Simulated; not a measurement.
# Er7Si2Ni2, PBE: a self-consistent calculation at fixed positions

Program: an electronic-structure code (development build), plane waves with its own PAW datasets. The cell is a known structure type with other elements put in, then strained and with its atoms displaced. It was generated, and needn't be a real material.

## Input

Lengths are in Å, energies in eV and positions fractional. Keys for the starting density, mixing and convergence are left out.

```yaml
crystal:
  lattice:
    - [-0.041016, 3.626936, -0.011102]
    - [7.168946, -1.90912, 4.280624]
    - [7.220478, 1.745117, -4.431104]
  atoms:
    - { symbol: Er, position: [0.331192, 0.823473, 0.169202] }
    - { symbol: Er, position: [0.927613, 0.124262, 0.245742] }
    - { symbol: Er, position: [0.950732, 0.762772, 0.865731] }
    - { symbol: Er, position: [0.588751, 0.729934, 0.559875] }
    - { symbol: Er, position: [0.587586, 0.440285, 0.262534] }
    - { symbol: Er, position: [0.707695, 0.104571, 0.636254] }
    - { symbol: Er, position: [0.771167, 0.369623, 0.893191] }
    - { symbol: Si, position: [0.087359, 0.081902, 0.908699] }
    - { symbol: Si, position: [0.974788, 0.49455, 0.509143] }
    - { symbol: Ni, position: [0.249309, 0.989638, 0.481045] }
    - { symbol: Ni, position: [0.2304, 0.499875, 0.029361] }
kpoints:
  mp_grid: { grid: [5, 3, 3], shift: [0.0, 0.5, 0.0] }
magnetization:
  spin_polarized: false
scf:
  occupations: { method: fermi_dirac }
  lower_state_search: "off"
hamiltonian:
  pseudopotentials: { kind: paw }
  xc: pbe
basis:
  ecutwfc: 420
```

## Result

- Free energy: -97555.3937 eV per cell, -8868.6722 eV per atom (its zero depends on the PAW datasets)
- Energy extrapolated to zero smearing: -97553.6730 eV per cell
- Valence electrons: 198
- k-points at the start of the run: 23
- Spin: not polarised

Electrons near each atom are the smooth valence density's integral over a sphere (radii in Å: Er 1.40, Si 1.40, Ni 1.38). The spheres may overlap, only waves up to 11 Å⁻¹ are summed, and the values aren't ionic charges.

| Atom | Electrons |
|---|---|
| Er 1 | 20.09 |
| Er 2 | 20.33 |
| Er 3 | 20.29 |
| Er 4 | 20.22 |
| Er 5 | 20.26 |
| Er 6 | 20.23 |
| Er 7 | 20.21 |
| Si 8 | 3.37 |
| Si 9 | 3.29 |
| Ni 10 | 17.95 |
| Ni 11 | 17.96 |

Long-wave Fourier components of the smooth valence density, as its integral over the cell times exp(-iG·r), in electrons:

| h k l | d, Å | Re | Im |
|---|---|---|---|
| 0 0 1 | 7.515 | 5.32 | -10.9 |
| 0 1 0 | 7.375 | 5.38 | 8.90 |
| 0 1 1 | 7.192 | -48.3 | 0.69 |
| 0 1 -1 | 4.349 | -29.3 | -4.00 |
| 0 1 2 | 4.237 | 3.07 | -0.81 |
| 0 2 1 | 4.162 | 2.33 | 8.08 |
| 0 0 2 | 3.757 | 1.28 | -7.85 |
| 0 2 0 | 3.687 | 5.76 | 7.42 |
| 0 2 2 | 3.596 | -14.2 | 1.08 |
| 1 -1 0 | 3.535 | -13.4 | 0.71 |
| 1 0 1 | 3.497 | -2.93 | 0.80 |
| 1 -1 1 | 3.355 | -4.46 | -12.8 |
| 1 0 0 | 3.339 | -2.63 | 15.6 |
| 1 -1 -1 | 3.063 | -21.3 | 5.23 |

This state isn't known to be the ground state.
